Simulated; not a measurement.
# TlKO6Li6, r2SCAN: a self-consistent calculation at fixed positions

Program: an electronic-structure code (development build), plane waves with its own PAW datasets. The cell is a known structure type with other elements put in, at an estimated volume, with no exact symmetry. It was generated, and needn't be a real material.

## Input

Lengths are in Å, energies in eV and positions fractional. Keys for the starting density, mixing and convergence are left out.

```yaml
crystal:
  lattice:
    - [4.07235919, 2.3586036, 2.35754363]
    - [-4.05993973, 2.36257897, 2.33207665]
    - [0.00965264, -4.70664713, 2.33028461]
  atoms:
    - { symbol: Tl, position: [0.995427, 0.999801, 0.003145] }
    - { symbol: K, position: [0.497944, 0.500194, 0.499833] }
    - { symbol: O, position: [0.275584, 0.914675, 0.279317] }
    - { symbol: O, position: [0.27148, 0.27245, 0.905527] }
    - { symbol: O, position: [0.906045, 0.276493, 0.277277] }
    - { symbol: O, position: [0.71819, 0.085272, 0.713218] }
    - { symbol: O, position: [0.086861, 0.716758, 0.721135] }
    - { symbol: O, position: [0.717249, 0.720315, 0.090617] }
    - { symbol: Li, position: [0.658361, 0.341313, 0.995563] }
    - { symbol: Li, position: [0.004204, 0.650351, 0.344173] }
    - { symbol: Li, position: [0.343815, 0.999301, 0.655216] }
    - { symbol: Li, position: [0.348619, 0.65033, 0.005121] }
    - { symbol: Li, position: [0.999951, 0.346438, 0.653958] }
    - { symbol: Li, position: [0.649899, 0.001856, 0.351082] }
kpoints:
  mp_grid: { grid: [4, 4, 4], shift: [0.5, 0.0, 0.0] }
magnetization:
  spin_polarized: false
scf:
  occupations: { method: fermi_dirac }
  lower_state_search: "off"
hamiltonian:
  pseudopotentials: { kind: paw }
  xc: r2scan
basis:
  ecutwfc: 500
```

## Result

- Free energy: -17648.1698 eV per cell, -1260.5836 eV per atom (its zero depends on the PAW datasets)
- Energy extrapolated to zero smearing: -17648.1034 eV per cell
- Valence electrons: 76
- k-points at the start of the run: 32
- Spin: not polarised

Electrons near each atom are the smooth valence density's integral over a sphere (radii in Å: Tl 1.40, K 1.40, O 0.95, Li 1.40). The spheres may overlap, only waves up to 11 Å⁻¹ are summed, and the values aren't ionic charges.

| Atom | Electrons |
|---|---|
| Tl 1 | 11.99 |
| K 2 | 7.88 |
| O 3 | 5.74 |
| O 4 | 5.73 |
| O 5 | 5.75 |
| O 6 | 5.73 |
| O 7 | 5.72 |
| O 8 | 5.73 |
| Li 9 | 4.20 |
| Li 10 | 4.24 |
| Li 11 | 4.31 |
| Li 12 | 4.25 |
| Li 13 | 4.35 |
| Li 14 | 4.41 |

Long-wave Fourier components of the smooth valence density, as its integral over the cell times exp(-iG·r), in electrons:

| h k l | d, Å | Re | Im |
|---|---|---|---|
| 1 0 0 | 4.992 | 7.77 | 0.25 |
| 0 0 1 | 4.970 | 7.29 | -0.11 |
| 0 1 0 | 4.967 | 7.92 | -0.17 |
| 0 1 -1 | 4.079 | 4.63 | 0.31 |
| 1 0 -1 | 4.075 | 4.91 | 0.19 |
| 1 -1 0 | 4.066 | 4.66 | 0.40 |
| 1 1 -1 | 3.162 | 13.3 | 0.30 |
| 1 -1 1 | 3.155 | 13.3 | 0.08 |
| 1 1 0 | 3.149 | 9.68 | -0.04 |
| 1 0 1 | 3.146 | 10.3 | 0.11 |
| 1 -1 -1 | 3.139 | 13.4 | 0.17 |
| 0 1 1 | 3.132 | 9.83 | -0.09 |
| 2 0 -1 | 2.498 | -12.2 | 0.04 |
| 2 0 0 | 2.496 | -0.93 | -0.32 |

This state isn't known to be the ground state.
